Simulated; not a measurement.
# Ag3Ca3Pt3, PBE: a self-consistent calculation at fixed positions

Program: an electronic-structure code (development build), plane waves with its own PAW datasets. The cell is a known structure type with other elements put in, at an estimated volume. It was generated, and needn't be a real material.

## Input

Lengths are in Å, energies in eV and positions fractional. Keys for the starting density, mixing and convergence are left out.

```yaml
crystal:
  lattice:
    - [7.002846, 0.0, 0.0]
    - [-3.501423, 6.064646, 0.0]
    - [0.0, 0.0, 4.150771]
  atoms:
    - { symbol: Ag, position: [0.2492, 0.0, 0.0] }
    - { symbol: Ag, position: [0.7508, 0.7508, 0.0] }
    - { symbol: Ag, position: [0.0, 0.2492, 0.0] }
    - { symbol: Ca, position: [0.5854, 0.0, 0.5] }
    - { symbol: Ca, position: [0.4146, 0.4146, 0.5] }
    - { symbol: Ca, position: [0.0, 0.5854, 0.5] }
    - { symbol: Pt, position: [0.3333, 0.6667, 0.0] }
    - { symbol: Pt, position: [0.6667, 0.3333, 0.0] }
    - { symbol: Pt, position: [0.0, 0.0, 0.5] }
kpoints:
  mp_grid: { grid: [3, 3, 4], shift: [0.0, 0.0, 0.0] }
magnetization:
  spin_polarized: false
scf:
  occupations: { method: cold, width: 0.0377 }
  lower_state_search: "off"
hamiltonian:
  pseudopotentials: { kind: paw }
  xc: pbe
basis:
  ecutwfc: 420
```

## Result

- Free energy: -65795.6807 eV per cell, -7310.6312 eV per atom (its zero depends on the PAW datasets)
- Energy extrapolated to zero smearing: -65795.6795 eV per cell
- Valence electrons: 141
- k-points at the start of the run: 12
- Spin: not polarised

Electrons near each atom are the smooth valence density's integral over a sphere (radii in Å: Ag 1.40, Ca 1.40, Pt 1.40). The spheres may overlap, only waves up to 11 Å⁻¹ are summed, and the values aren't ionic charges.

| Atom | Electrons |
|---|---|
| Ag 1 | 18.24 |
| Ag 2 | 18.24 |
| Ag 3 | 18.24 |
| Ca 4 | 8.58 |
| Ca 5 | 8.58 |
| Ca 6 | 8.58 |
| Pt 7 | 17.07 |
| Pt 8 | 17.07 |
| Pt 9 | 17.09 |

Long-wave Fourier components of the smooth valence density, as its integral over the cell times exp(-iG·r), in electrons:

| h k l | d, Å | Re | Im |
|---|---|---|---|
| 1 0 0 | 6.065 | 11.2 | 0.00 |
| 0 1 0 | 6.065 | 11.2 | 0.00 |
| 1 -1 0 | 6.065 | 11.2 | 0.00 |
| 0 0 1 | 4.151 | 38.1 | 0.00 |
| 1 1 0 | 3.501 | 15.4 | -15.7 |
| 2 -1 0 | 3.501 | 15.4 | 15.7 |
| 1 -2 0 | 3.501 | 15.4 | -15.7 |
| 1 0 1 | 3.425 | -6.03 | 0.00 |
| 1 0 -1 | 3.425 | -6.03 | 0.00 |
| 0 1 1 | 3.425 | -6.03 | 0.00 |
| 0 1 -1 | 3.425 | -6.03 | 0.00 |
| 1 -1 1 | 3.425 | -6.04 | 0.00 |
| 1 -1 -1 | 3.425 | -6.04 | 0.00 |
| 2 0 0 | 3.032 | -1.64 | 0.00 |

This state isn't known to be the ground state.
